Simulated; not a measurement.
# YbNaS2, BLYP: a self-consistent calculation at fixed positions

Program: an electronic-structure code (development build), plane waves with its own PAW datasets. The cell is a known structure type with other elements put in, at an estimated volume. It was generated, and needn't be a real material.

## Input

Lengths are in Å, energies in eV and positions fractional. Keys for the starting density, mixing and convergence are left out.

```yaml
crystal:
  lattice:
    - [3.90169162, 0.0, 0.0]
    - [-1.95084631, 3.37896763, 0.0]
    - [-1.95084631, 1.12632254, 6.52416223]
  atoms:
    - { symbol: Yb, position: [0.5, 0.5, 0.5] }
    - { symbol: Na, position: [0.0, 0.0, 0.0] }
    - { symbol: S, position: [0.2426, 0.7574, 0.7278] }
    - { symbol: S, position: [0.7574, 0.2426, 0.2722] }
kpoints:
  mp_grid: { grid: [5, 5, 3], shift: [0.5, 0.5, 0.0] }
magnetization:
  spin_polarized: false
scf:
  occupations: { method: fermi_dirac }
  lower_state_search: "off"
hamiltonian:
  pseudopotentials: { kind: paw }
  xc: blyp
basis:
  ecutwfc: 420
```

## Result

- Free energy: -17127.5172 eV per cell, -4281.8793 eV per atom (its zero depends on the PAW datasets)
- Energy extrapolated to zero smearing: -17127.4195 eV per cell
- Valence electrons: 45
- k-points at the start of the run: 24
- Spin: not polarised

Electrons near each atom are the smooth valence density's integral over a sphere (radii in Å: Yb 1.40, Na 1.40, S 1.32). The spheres may overlap, only waves up to 11 Å⁻¹ are summed, and the values aren't ionic charges.

| Atom | Electrons |
|---|---|
| Yb 1 | 22.06 |
| Na 2 | 8.29 |
| S 3 | 5.42 |
| S 4 | 5.42 |

Long-wave Fourier components of the smooth valence density, as the integral over the cell of the density times exp(-iG·r), in electrons:

| h k l | d, Å | Re | Im |
|---|---|---|---|
| 0 0 1 | 6.524 | -14.9 | 0.00 |
| 0 1 0 | 3.330 | -10.1 | 0.00 |
| 1 0 0 | 3.330 | -10.1 | 0.00 |
| 1 -1 -1 | 3.330 | -10.1 | 0.00 |
| 0 0 2 | 3.262 | 18.1 | 0.00 |
| 0 1 1 | 3.194 | 17.8 | 0.00 |
| 1 0 -1 | 3.194 | 17.8 | 0.00 |
| 1 -1 0 | 3.194 | 17.8 | 0.00 |
| 0 1 -1 | 2.780 | 26.7 | 0.00 |
| 1 0 1 | 2.780 | 26.7 | 0.00 |
| 1 -1 -2 | 2.780 | 26.7 | 0.00 |
| 1 0 -2 | 2.558 | -7.61 | 0.00 |
| 1 -1 1 | 2.558 | -7.61 | 0.00 |
| 0 1 2 | 2.558 | -7.61 | 0.00 |

This state isn't known to be the ground state.
